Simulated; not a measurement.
# Mg2Ti2O6, PBE: a self-consistent calculation at fixed positions

Program: an electronic-structure code (development build), plane waves with its own PAW datasets. The cell is strained, with displaced atoms. It was generated, and needn't be a real material.

## Input

Lengths are in Å, energies in eV and positions fractional. Keys for the starting density, mixing and convergence are left out.

```yaml
crystal:
  lattice:
    - [2.529289, 4.346064, 0.023555]
    - [-2.539371, 4.351885, 0.063917]
    - [-2.573008, 1.498857, 4.673798]
  atoms:
    - { symbol: Mg, position: [0.367012, 0.290926, 0.065987] }
    - { symbol: Mg, position: [0.644016, 0.711293, 0.937803] }
    - { symbol: Ti, position: [0.141571, 0.713865, 0.424091] }
    - { symbol: Ti, position: [0.84709, 0.296053, 0.573859] }
    - { symbol: O, position: [0.557373, 0.225337, 0.732795] }
    - { symbol: O, position: [0.22169, 0.82566, 0.738715] }
    - { symbol: O, position: [0.948222, 0.488081, 0.74236] }
    - { symbol: O, position: [0.4483, 0.780876, 0.256963] }
    - { symbol: O, position: [0.783374, 0.165961, 0.256306] }
    - { symbol: O, position: [0.044266, 0.511703, 0.266543] }
kpoints:
  mp_grid: { grid: [4, 5, 4], shift: [0.5, 0.0, 0.0] }
magnetization:
  spin_polarized: false
scf:
  occupations: { method: fermi_dirac }
  lower_state_search: "off"
hamiltonian:
  pseudopotentials: { kind: paw }
  xc: pbe
basis:
  ecutwfc: 420
```

## Result

- Free energy: -12266.0393 eV per cell, -1226.6039 eV per atom (its zero depends on the PAW datasets)
- Energy extrapolated to zero smearing: -12266.0393 eV per cell
- Valence electrons: 80
- k-points at the start of the run: 40
- Spin: not polarised

Electrons near each atom are the smooth valence density's integral over a sphere (radii in Å: Mg 1.40, Ti 1.40, O 0.95). The spheres may overlap, only waves up to 11 Å⁻¹ are summed, and the values aren't ionic charges.

| Atom | Electrons |
|---|---|
| Mg 1 | 9.59 |
| Mg 2 | 9.60 |
| Ti 3 | 12.23 |
| Ti 4 | 12.25 |
| O 5 | 5.82 |
| O 6 | 5.77 |
| O 7 | 5.77 |
| O 8 | 5.79 |
| O 9 | 5.80 |
| O 10 | 5.79 |

Long-wave Fourier components of the smooth valence density, as the integral over the cell of the density times exp(-iG·r), in electrons:

| h k l | d, Å | Re | Im |
|---|---|---|---|
| 0 0 1 | 4.638 | -3.51 | -0.29 |
| 0 1 1 | 4.209 | 4.30 | -0.42 |
| 1 0 0 | 4.169 | 2.43 | 1.11 |
| 1 1 0 | 4.127 | 3.58 | 0.22 |
| 1 1 1 | 3.721 | -9.64 | 0.26 |
| 1 0 -1 | 3.710 | -11.1 | 0.24 |
| 0 1 0 | 3.669 | -11.4 | 0.27 |
| 0 1 2 | 2.757 | -22.1 | -0.19 |
| 1 0 1 | 2.718 | -21.2 | 0.04 |
| 1 1 -1 | 2.690 | -20.8 | -0.33 |
| 1 -1 -1 | 2.534 | 12.9 | 0.96 |
| 1 2 1 | 2.519 | 15.0 | -1.33 |
| 2 1 0 | 2.514 | 14.4 | -0.57 |
| 1 1 2 | 2.365 | -1.86 | -0.73 |

This state isn't known to be the ground state.
